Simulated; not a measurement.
# TaGa3, r2SCAN: a self-consistent calculation at fixed positions

Program: an electronic-structure code (development build), plane waves with its own PAW datasets. The cell matches entry 1561490 of the Crystallography Open Database, at 0.988 times its volume per atom.

## Input

Lengths are in Å, energies in eV and positions fractional. Keys for the starting density, mixing and convergence are left out.

```yaml
crystal:
  lattice:
    - [0.0, 3.75469, 0.0]
    - [3.75469, 0.0, 0.0]
    - [1.877345, 1.877345, -4.346406]
  atoms:
    - { symbol: Ta, position: [0.0, 0.0, 0.0] }
    - { symbol: Ga, position: [0.5, 0.5, 0.0] }
    - { symbol: Ga, position: [0.25, 0.75, 0.5] }
    - { symbol: Ga, position: [0.75, 0.25, 0.5] }
kpoints:
  mp_grid: { grid: [5, 5, 4], shift: [0.5, 0.5, 0.0] }
magnetization:
  spin_polarized: false
scf:
  occupations: { method: fermi_dirac, width: 0.0108 }
  lower_state_search: "off"
hamiltonian:
  pseudopotentials: { kind: paw }
  xc: r2scan
basis:
  ecutwfc: 500
```

## Result

- Free energy: -21315.9603 eV per cell, -5328.9901 eV per atom (its zero depends on the PAW datasets)
- Energy extrapolated to zero smearing: -21315.9603 eV per cell
- Valence electrons: 52
- k-points at the start of the run: 33
- Spin: not polarised

Electrons near each atom are the smooth valence density's integral over a sphere (radii in Å: Ta 1.40, Ga 1.40). The spheres may overlap, only waves up to 11 Å⁻¹ are summed, and the values aren't ionic charges.

| Atom | Electrons |
|---|---|
| Ta 1 | 11.29 |
| Ga 2 | 12.39 |
| Ga 3 | 12.31 |
| Ga 4 | 12.31 |

Long-wave Fourier components of the smooth valence density, as its integral over the cell times exp(-iG·r), in electrons:

| h k l | d, Å | Re | Im |
|---|---|---|---|
| 0 0 1 | 4.346 | -1.53 | 0.00 |
| 0 1 0 | 3.447 | -2.08 | 0.00 |
| 0 1 1 | 3.447 | -2.08 | 0.00 |
| 1 0 0 | 3.447 | -2.08 | 0.00 |
| 1 0 1 | 3.447 | -2.08 | 0.00 |
| 1 1 1 | 2.655 | -2.89 | 0.00 |
| 1 -1 0 | 2.655 | -2.86 | 0.00 |
| 0 1 2 | 2.294 | -3.36 | 0.00 |
| 0 1 -1 | 2.294 | -3.36 | 0.00 |
| 1 0 2 | 2.294 | -3.36 | 0.00 |
| 1 0 -1 | 2.294 | -3.36 | 0.00 |
| 1 1 0 | 2.266 | 27.1 | 0.00 |
| 1 1 2 | 2.266 | 27.1 | 0.00 |
| 1 -1 1 | 2.266 | 27.1 | 0.00 |

This state isn't known to be the ground state.
